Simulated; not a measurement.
# Rh3In3Gd3, r2SCAN: a self-consistent calculation at fixed positions

Program: an electronic-structure code (development build), plane waves with its own PAW datasets. The cell is a known structure type with other elements put in, at an estimated volume. It was generated, and needn't be a real material.

## Input

Lengths are in Å, energies in eV and positions fractional. Keys for the starting density, mixing and convergence are left out.

```yaml
crystal:
  lattice:
    - [3.768611, 6.527425, 0.0]
    - [-3.768611, 6.527425, 0.0]
    - [0.0, 0.0, 3.898495]
  atoms:
    - { symbol: Rh, position: [0.0, 0.0, 0.5] }
    - { symbol: In, position: [0.245, 0.755, 0.0] }
    - { symbol: In, position: [0.755, 0.0, 0.0] }
    - { symbol: In, position: [0.0, 0.245, 0.0] }
    - { symbol: Gd, position: [0.585, 0.415, 0.5] }
    - { symbol: Gd, position: [0.415, 0.0, 0.5] }
    - { symbol: Gd, position: [0.0, 0.585, 0.5] }
    - { symbol: Rh, position: [0.3333, 0.3334, 0.0] }
    - { symbol: Rh, position: [0.6667, 0.6666, 0.0] }
kpoints:
  mp_grid: { grid: [3, 3, 5], shift: [0.0, 0.0, 0.5] }
magnetization:
  spin_polarized: false
scf:
  occupations: { method: cold, width: 0.075 }
  lower_state_search: standard
hamiltonian:
  pseudopotentials: { kind: paw }
  xc: r2scan
basis:
  ecutwfc: 500
```

## Result

- Free energy: -64101.4097 eV per cell, -7122.3789 eV per atom (its zero depends on the PAW datasets)
- Energy extrapolated to zero smearing: -64101.4246 eV per cell
- Valence electrons: 144
- k-points at the start of the run: 12
- Spin: not polarised

Electrons near each atom are the smooth valence density's integral over a sphere (radii in Å: Rh 1.40, In 1.40, Gd 1.40). The spheres may overlap, only waves up to 11 Å⁻¹ are summed, and the values aren't ionic charges.

| Atom | Electrons |
|---|---|
| Rh 1 | 16.47 |
| In 2 | 11.63 |
| In 3 | 11.64 |
| In 4 | 11.63 |
| Gd 5 | 15.87 |
| Gd 6 | 15.87 |
| Gd 7 | 15.87 |
| Rh 8 | 16.31 |
| Rh 9 | 16.31 |

Long-wave Fourier components of the smooth valence density, as its integral over the cell times exp(-iG·r), in electrons:

| h k l | d, Å | Re | Im |
|---|---|---|---|
| 0 1 0 | 6.527 | 0.75 | 0.00 |
| 1 1 0 | 6.527 | 0.77 | 0.00 |
| 1 0 0 | 6.527 | 0.77 | 0.00 |
| 0 0 1 | 3.898 | 2.43 | 0.00 |
| 1 2 0 | 3.769 | 14.1 | -6.08 |
| 1 -1 0 | 3.769 | 14.1 | -6.08 |
| 2 1 0 | 3.769 | 14.1 | 6.08 |
| 0 1 1 | 3.347 | -6.47 | 0.00 |
| 0 1 -1 | 3.347 | -6.47 | 0.00 |
| 1 0 1 | 3.347 | -6.46 | 0.00 |
| 1 0 -1 | 3.347 | -6.46 | 0.00 |
| 1 1 1 | 3.347 | -6.46 | 0.00 |
| 1 1 -1 | 3.347 | -6.46 | 0.00 |
| 0 2 0 | 3.264 | 14.0 | 0.00 |

This state isn't known to be the ground state.
